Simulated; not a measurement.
# B2Cr2Ce, PBE with spin-orbit coupling: a self-consistent calculation at fixed positions

Program: an electronic-structure code (development build), plane waves with its own PAW datasets. The cell is a known structure type with other elements put in, at an estimated volume. It was generated, and needn't be a real material.

## Input

Lengths are in Å, energies in eV and positions fractional. Keys for the starting density, mixing and convergence are left out.

```yaml
crystal:
  lattice:
    - [0.0, 3.625595, 0.0]
    - [3.625595, 0.0, 0.0]
    - [1.812798, 1.812798, -4.844235]
  atoms:
    - { symbol: B, position: [0.375, 0.375, 0.25] }
    - { symbol: B, position: [0.625, 0.625, 0.75] }
    - { symbol: Cr, position: [0.75, 0.25, 0.5], spin: 3, spin_axis: [0.33075, 0.33075, -0.88386] }
    - { symbol: Cr, position: [0.25, 0.75, 0.5], spin: 3, spin_axis: [0.33075, 0.33075, -0.88386] }
    - { symbol: Ce, position: [0.0, 0.0, 0.0], spin: 1, spin_axis: [0.33075, 0.33075, -0.88386] }
kpoints:
  mp_grid: { grid: [5, 5, 4], shift: [0.0, 0.0, 0.0] }
magnetization:
  noncollinear: true
  spin_orbit: true
scf:
  occupations: { method: fermi_dirac, width: 0.0845 }
hamiltonian:
  pseudopotentials: { kind: paw_fr }
  xc: pbe
basis:
  ecutwfc: 420
```

## Result

- Free energy: -13649.7079 eV per cell, -2729.9416 eV per atom (its zero depends on the PAW datasets)
- Energy extrapolated to zero smearing: -13649.6498 eV per cell
- Valence electrons: 46
- k-points at the start of the run: 33
- Spin: spinor wavefunctions, with every site's spin moment under 0.01 μB

Electrons near each atom are the smooth valence density's integral over a sphere (radii in Å: B 1.15, Cr 1.40, Ce 1.40). The spheres may overlap, only waves up to 11 Å⁻¹ are summed, and the values aren't ionic charges.

| Atom | Electrons |
|---|---|
| B 1 | 2.91 |
| B 2 | 2.91 |
| Cr 3 | 13.96 |
| Cr 4 | 13.96 |
| Ce 5 | 9.49 |

Long-wave Fourier components of the smooth valence density, as its integral over the cell times exp(-iG·r), in electrons:

| h k l | d, Å | Re | Im |
|---|---|---|---|
| 0 0 1 | 4.844 | -15.6 | 0.00 |
| 0 1 1 | 3.396 | 3.17 | 0.00 |
| 1 0 1 | 3.396 | 3.17 | 0.00 |
| 0 1 0 | 3.396 | 3.17 | 0.00 |
| 1 0 0 | 3.396 | 3.17 | 0.00 |
| 1 -1 0 | 2.564 | -11.3 | 0.00 |
| 1 1 1 | 2.564 | -11.3 | 0.00 |
| 0 0 2 | 2.422 | 16.7 | 0.00 |
| 0 1 2 | 2.412 | 4.15 | 0.00 |
| 1 0 2 | 2.412 | 4.15 | 0.00 |
| 0 1 -1 | 2.412 | 4.15 | 0.00 |
| 1 0 -1 | 2.412 | 4.15 | 0.00 |
| 1 1 2 | 2.266 | 17.2 | 0.00 |
| 1 -1 1 | 2.266 | 17.2 | 0.00 |

This state isn't known to be the ground state. An open f shell has many self-consistent states, and a run often ends in a higher one.
